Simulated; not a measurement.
# Br2Cu2Mg2, r2SCAN: a self-consistent calculation at fixed positions

Program: an electronic-structure code (development build), plane waves with its own PAW datasets. The cell is a known structure type with other elements put in, then strained and with its atoms displaced. It was generated, and needn't be a real material.

## Input

Lengths are in Å, energies in eV and positions fractional. Keys for the starting density, mixing and convergence are left out.

```yaml
crystal:
  lattice:
    - [4.35491, 0.019006, -0.056845]
    - [0.019006, 4.479283, -0.004696]
    - [-0.088608, -0.007321, 6.977041]
  atoms:
    - { symbol: Br, position: [0.225636, 0.275746, 0.739372] }
    - { symbol: Br, position: [0.737882, 0.761558, 0.271319] }
    - { symbol: Cu, position: [0.748513, 0.246704, 0.013022] }
    - { symbol: Cu, position: [0.248879, 0.707052, 0.015001] }
    - { symbol: Mg, position: [0.289056, 0.288584, 0.353149] }
    - { symbol: Mg, position: [0.745359, 0.691701, 0.681914] }
kpoints:
  mp_grid: { grid: [4, 4, 3], shift: [0.5, 0.0, 0.5] }
magnetization:
  spin_polarized: false
scf:
  occupations: { method: fermi_dirac, width: 0.0476 }
  lower_state_search: "off"
hamiltonian:
  pseudopotentials: { kind: paw }
  xc: r2scan
basis:
  ecutwfc: 500
```

## Result

- Free energy: -22699.4737 eV per cell, -3783.2456 eV per atom (its zero depends on the PAW datasets)
- Energy extrapolated to zero smearing: -22699.4709 eV per cell
- Valence electrons: 72
- k-points at the start of the run: 24
- Spin: not polarised

Electrons near each atom are the smooth valence density's integral over a sphere (radii in Å: Br 1.40, Cu 1.40, Mg 1.40). The spheres may overlap, only waves up to 11 Å⁻¹ are summed, and the values aren't ionic charges.

| Atom | Electrons |
|---|---|
| Br 1 | 6.09 |
| Br 2 | 6.04 |
| Cu 3 | 18.13 |
| Cu 4 | 18.15 |
| Mg 5 | 8.70 |
| Mg 6 | 8.70 |

Long-wave Fourier components of the smooth valence density, as its integral over the cell times exp(-iG·r), in electrons:

| h k l | d, Å | Re | Im |
|---|---|---|---|
| 0 0 1 | 6.975 | 25.5 | -2.11 |
| 0 1 0 | 4.479 | -9.42 | -0.86 |
| 1 0 0 | 4.354 | -1.89 | 0.28 |
| 0 1 -1 | 3.772 | 2.96 | 2.22 |
| 0 1 1 | 3.766 | -6.28 | -0.88 |
| 1 0 -1 | 3.737 | 6.63 | -1.10 |
| 1 0 1 | 3.651 | -4.36 | 3.20 |
| 0 0 2 | 3.488 | 16.5 | -3.41 |
| 1 1 0 | 3.135 | 9.97 | 5.15 |
| 1 -1 0 | 3.109 | -9.25 | 3.08 |
| 1 1 -1 | 2.881 | 29.4 | 6.90 |
| 1 -1 -1 | 2.858 | -37.3 | 1.90 |
| 1 1 1 | 2.839 | 39.9 | 0.06 |
| 1 -1 1 | 2.822 | -33.1 | 7.44 |

This state isn't known to be the ground state.
